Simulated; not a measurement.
# Os2F12K2, a composed functional: a self-consistent calculation at fixed positions

Program: an electronic-structure code (development build), plane waves with its own PAW datasets. The cell is a slab in vacuum. It was generated, and needn't be a real material.

## Input

Lengths are in Å, energies in eV and positions fractional. Keys for the starting density, mixing and convergence are left out.

```yaml
crystal:
  lattice:
    - [5.064191, 0.0, 0.0]
    - [-0.582146, -5.09021, 0.0]
    - [0.0, 0.0, 17.63869]
  atoms:
    - { symbol: Os, position: [0.8934, 0.919992, 0.167677] }
    - { symbol: Os, position: [0.698397, 0.726234, 0.456271] }
    - { symbol: F, position: [0.674497, 0.554263, 0.20074] }
    - { symbol: F, position: [0.491113, 0.438842, 0.479386] }
    - { symbol: F, position: [0.600085, 0.086225, 0.114899] }
    - { symbol: F, position: [0.500874, 0.863946, 0.398726] }
    - { symbol: F, position: [0.01457, 0.76894, 0.091653] }
    - { symbol: F, position: [0.893636, 0.568555, 0.37059] }
    - { symbol: F, position: [0.153982, 0.194512, 0.143246] }
    - { symbol: F, position: [0.954143, 0.006832, 0.426232] }
    - { symbol: F, position: [0.14053, 0.725478, 0.232111] }
    - { symbol: F, position: [0.961604, 0.576437, 0.501756] }
    - { symbol: F, position: [0.754933, 0.058179, 0.244738] }
    - { symbol: F, position: [0.606177, 0.892458, 0.525978] }
    - { symbol: K, position: [0.445812, 0.487197, 0.028701] }
    - { symbol: K, position: [0.333817, 0.310276, 0.30533] }
kpoints:
  mp_grid: { grid: [4, 4, 1], shift: [0.5, 0.5, 0.0] }
magnetization:
  spin_polarized: false
scf:
  occupations: { method: fermi_dirac }
  lower_state_search: "off"
hamiltonian:
  pseudopotentials: { kind: paw }
  xc:
    exchange: { pbe: { weight: 1.0, kappa: 0.488, mu: 0.2072 } }
    correlation: pbe
basis:
  ecutwfc: 420
```

## Result

- Free energy: -35418.2287 eV per cell, -2213.6393 eV per atom (its zero depends on the PAW datasets)
- Energy extrapolated to zero smearing: -35417.8973 eV per cell
- Valence electrons: 134
- k-points at the start of the run: 8
- Spin: not polarised

Electrons near each atom are the smooth valence density's integral over a sphere (radii in Å: Os 1.40, F 0.96, K 1.40). The spheres may overlap, only waves up to 11 Å⁻¹ are summed, and the values aren't ionic charges.

| Atom | Electrons |
|---|---|
| Os 1 | 16.29 |
| Os 2 | 17.95 |
| F 3 | 6.63 |
| F 4 | 6.81 |
| F 5 | 6.67 |
| F 6 | 6.95 |
| F 7 | 6.89 |
| F 8 | 6.67 |
| F 9 | 6.73 |
| F 10 | 6.72 |
| F 11 | 6.64 |
| F 12 | 6.77 |
| F 13 | 6.83 |
| F 14 | 7.02 |
| K 15 | 7.77 |
| K 16 | 7.78 |

Long-wave Fourier components of the smooth valence density, as its integral over the cell times exp(-iG·r), in electrons:

| h k l | d, Å | Re | Im |
|---|---|---|---|
| 0 0 1 | 17.639 | -20.7 | -74.2 |
| 0 0 2 | 8.819 | 14.7 | -10.4 |
| 0 0 3 | 5.880 | -41.0 | -23.9 |
| 0 1 0 | 5.090 | 5.04 | 26.3 |
| 1 0 0 | 5.031 | 1.84 | 27.3 |
| 0 1 1 | 4.891 | 16.0 | -26.3 |
| 0 1 -1 | 4.891 | -1.40 | -6.89 |
| 1 0 1 | 4.838 | 19.3 | -26.3 |
| 1 0 -1 | 4.838 | -4.20 | -6.66 |
| 0 0 4 | 4.410 | 7.13 | 23.7 |
| 0 1 2 | 4.409 | -14.9 | 0.74 |
| 0 1 -2 | 4.409 | -8.28 | 27.7 |
| 1 0 2 | 4.370 | -14.6 | -0.25 |
| 1 0 -2 | 4.370 | -14.6 | 18.2 |

This state isn't known to be the ground state.
